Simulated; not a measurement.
# MgGeAu, r2SCAN: a self-consistent calculation at fixed positions

Program: an electronic-structure code (development build), plane waves with its own PAW datasets. The cell is a known structure type with other elements put in, then strained and with its atoms displaced. It was generated, and needn't be a real material.

## Input

Lengths are in Å, energies in eV and positions fractional. Keys for the starting density, mixing and convergence are left out.

```yaml
crystal:
  lattice:
    - [0.027286, 3.008218, 2.833162]
    - [3.13388, -0.034832, 2.895281]
    - [3.132946, 3.069402, -0.033899]
  atoms:
    - { symbol: Mg, position: [0.471324, 0.523188, 0.445411] }
    - { symbol: Ge, position: [0.121531, 0.305694, 0.253322] }
    - { symbol: Au, position: [0.038359, 0.870235, 0.027075] }
kpoints:
  mp_grid: { grid: [5, 5, 5], shift: [0.0, 0.5, 0.5] }
magnetization:
  spin_polarized: false
scf:
  occupations: { method: gaussian, width: 0.0146 }
  lower_state_search: "off"
hamiltonian:
  pseudopotentials: { kind: paw }
  xc: r2scan
basis:
  ecutwfc: 500
```

## Result

- Free energy: -19390.5637 eV per cell, -6463.5212 eV per atom (its zero depends on the PAW datasets)
- Energy extrapolated to zero smearing: -19390.5636 eV per cell
- Valence electrons: 43
- k-points at the start of the run: 63
- Spin: not polarised

Electrons near each atom are the smooth valence density's integral over a sphere (radii in Å: Mg 1.40, Ge 1.40, Au 1.40). The spheres may overlap, only waves up to 11 Å⁻¹ are summed, and the values aren't ionic charges.

| Atom | Electrons |
|---|---|
| Mg 1 | 9.30 |
| Ge 2 | 14.04 |
| Au 3 | 18.38 |

Long-wave Fourier components of the smooth valence density, as its integral over the cell times exp(-iG·r), in electrons:

| h k l | d, Å | Re | Im |
|---|---|---|---|
| 0 1 0 | 3.520 | -2.03 | 0.92 |
| 0 0 1 | 3.517 | 5.68 | -15.4 |
| 1 1 1 | 3.461 | 0.63 | 11.9 |
| 1 0 0 | 3.421 | 12.8 | -11.6 |
| 0 1 1 | 3.120 | 7.43 | 12.4 |
| 1 0 1 | 3.055 | 10.1 | -8.20 |
| 1 1 0 | 2.880 | 7.88 | 2.19 |
| 1 1 2 | 2.192 | 19.6 | 9.05 |
| 1 -1 0 | 2.173 | 12.6 | 1.99 |
| 0 1 -1 | 2.130 | 16.7 | 1.25 |
| 1 2 1 | 2.126 | 16.0 | 9.34 |
| 1 0 -1 | 2.106 | 18.6 | 4.10 |
| 2 1 1 | 2.062 | 14.6 | 11.3 |
| 0 2 1 | 1.870 | -0.34 | 11.0 |

This state isn't known to be the ground state.
